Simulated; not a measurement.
# Ge2Nd2Co2, PBE: a self-consistent calculation at fixed positions

Program: an electronic-structure code (development build), plane waves with its own PAW datasets. The cell matches entry 1528195 of the Crystallography Open Database, at 1.038 times its volume per atom.

## Input

Lengths are in Å, energies in eV and positions fractional. Keys for the starting density, mixing and convergence are left out.

```yaml
crystal:
  lattice:
    - [4.191495, 0.0, 0.0]
    - [0.0, 4.191495, 0.0]
    - [0.0, 0.0, 6.869394]
  atoms:
    - { symbol: Ge, position: [0.0, 0.5, 0.81] }
    - { symbol: Ge, position: [0.5, 0.0, 0.19] }
    - { symbol: Nd, position: [0.0, 0.5, 0.31] }
    - { symbol: Nd, position: [0.5, 0.0, 0.69] }
    - { symbol: Co, position: [0.0, 0.0, 0.0] }
    - { symbol: Co, position: [0.5, 0.5, 0.0] }
kpoints:
  mp_grid: { grid: [4, 4, 3], shift: [0.5, 0.5, 0.0] }
magnetization:
  spin_polarized: false
scf:
  occupations: { method: cold, width: 0.1607 }
  lower_state_search: "off"
hamiltonian:
  pseudopotentials: { kind: paw }
  xc: pbe
basis:
  ecutwfc: 420
```

## Result

- Free energy: -33504.0179 eV per cell, -5584.0030 eV per atom (its zero depends on the PAW datasets)
- Energy extrapolated to zero smearing: -33503.9441 eV per cell
- Valence electrons: 90
- k-points at the start of the run: 6
- Spin: not polarised

Electrons near each atom are the smooth valence density's integral over a sphere (radii in Å: Ge 1.40, Nd 1.40, Co 1.39). The spheres may overlap, only waves up to 11 Å⁻¹ are summed, and the values aren't ionic charges.

| Atom | Electrons |
|---|---|
| Ge 1 | 13.21 |
| Ge 2 | 13.21 |
| Nd 3 | 11.54 |
| Nd 4 | 11.54 |
| Co 5 | 16.86 |
| Co 6 | 16.86 |

Long-wave Fourier components of the smooth valence density, as its integral over the cell times exp(-iG·r), in electrons:

| h k l | d, Å | Re | Im |
|---|---|---|---|
| 0 0 1 | 6.869 | 32.8 | 0.00 |
| 0 1 1 | 3.578 | 0.00 | -4.97 |
| 0 1 -1 | 3.578 | 0.00 | 4.97 |
| 1 0 1 | 3.578 | 0.00 | 4.97 |
| 1 0 -1 | 3.578 | 0.00 | -4.97 |
| 0 0 2 | 3.435 | 0.26 | 0.00 |
| 1 1 0 | 2.964 | -6.92 | 0.00 |
| 1 -1 0 | 2.964 | -6.92 | 0.00 |
| 1 1 1 | 2.721 | 21.4 | 0.00 |
| 1 1 -1 | 2.721 | 21.4 | 0.00 |
| 1 -1 1 | 2.721 | 21.4 | 0.00 |
| 1 -1 -1 | 2.721 | 21.4 | 0.00 |
| 0 1 2 | 2.657 | 0.00 | -19.7 |
| 0 1 -2 | 2.657 | 0.00 | 19.7 |

This state isn't known to be the ground state.
